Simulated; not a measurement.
# Cu8BaAs4, a composed functional: a self-consistent calculation at fixed positions

Program: an electronic-structure code (development build), plane waves with its own PAW datasets. The cell is strained, with displaced atoms. It was generated, and needn't be a real material.

## Input

Lengths are in Å, energies in eV and positions fractional. Keys for the starting density, mixing and convergence are left out.

```yaml
crystal:
  lattice:
    - [0.007757, -0.000883, 3.903469]
    - [5.166243, -5.15431, 1.963113]
    - [5.137226, 5.133049, -1.942681]
  atoms:
    - { symbol: Cu, position: [0.357802, 0.651358, 0.388384] }
    - { symbol: Cu, position: [0.991281, 0.606439, 0.645394] }
    - { symbol: Cu, position: [0.600051, 0.356814, 0.607514] }
    - { symbol: Cu, position: [0.975757, 0.378533, 0.332036] }
    - { symbol: Cu, position: [0.682527, 0.542441, 0.895369] }
    - { symbol: Cu, position: [0.216914, 0.118887, 0.541912] }
    - { symbol: Cu, position: [0.303765, 0.471078, 0.113571] }
    - { symbol: Cu, position: [0.777876, 0.878406, 0.448443] }
    - { symbol: Ba, position: [0.995216, 0.00133, 0.997335] }
    - { symbol: As, position: [0.433073, 0.813857, 0.670271] }
    - { symbol: As, position: [0.232395, 0.329451, 0.80824] }
    - { symbol: As, position: [0.56494, 0.192569, 0.317042] }
    - { symbol: As, position: [0.781648, 0.661624, 0.197647] }
kpoints:
  mp_grid: { grid: [5, 3, 3], shift: [0.5, 0.0, 0.0] }
magnetization:
  spin_polarized: false
scf:
  occupations: { method: fermi_dirac }
  lower_state_search: "off"
hamiltonian:
  pseudopotentials: { kind: paw }
  xc:
    exchange: { pbe: { weight: 1.0, kappa: 0.666, mu: 0.1292 } }
    correlation: pbe
basis:
  ecutwfc: 420
```

## Result

- Free energy: -77777.7316 eV per cell, -5982.9024 eV per atom (its zero depends on the PAW datasets)
- Energy extrapolated to zero smearing: -77777.6535 eV per cell
- Valence electrons: 222
- k-points at the start of the run: 23
- Spin: not polarised

Electrons near each atom are the smooth valence density's integral over a sphere (radii in Å: Cu 1.40, Ba 1.40, As 1.40). The spheres may overlap, only waves up to 11 Å⁻¹ are summed, and the values aren't ionic charges.

| Atom | Electrons |
|---|---|
| Cu 1 | 18.95 |
| Cu 2 | 18.87 |
| Cu 3 | 18.85 |
| Cu 4 | 18.95 |
| Cu 5 | 18.77 |
| Cu 6 | 18.72 |
| Cu 7 | 18.89 |
| Cu 8 | 18.77 |
| Ba 9 | 7.38 |
| As 10 | 14.30 |
| As 11 | 14.35 |
| As 12 | 14.33 |
| As 13 | 14.49 |

Long-wave Fourier components of the smooth valence density, as its integral over the cell times exp(-iG·r), in electrons:

| h k l | d, Å | Re | Im |
|---|---|---|---|
| 0 1 0 | 7.295 | -53.3 | 0.32 |
| 0 0 1 | 7.265 | -49.2 | -4.12 |
| 0 1 1 | 5.152 | -21.4 | 0.25 |
| 0 1 -1 | 5.143 | -21.8 | -2.12 |
| 1 1 0 | 3.655 | -19.1 | -0.08 |
| 1 1 -1 | 3.650 | -12.8 | 1.13 |
| 1 0 0 | 3.649 | -9.57 | -0.30 |
| 0 2 0 | 3.647 | 2.93 | -1.57 |
| 1 0 -1 | 3.646 | -6.83 | 4.54 |
| 0 0 2 | 3.632 | 0.04 | -0.63 |
| 0 2 1 | 3.262 | 23.1 | 0.40 |
| 0 2 -1 | 3.257 | 37.2 | -3.53 |
| 0 1 2 | 3.254 | 28.4 | 7.34 |
| 0 1 -2 | 3.249 | 21.1 | -0.04 |

This state isn't known to be the ground state.
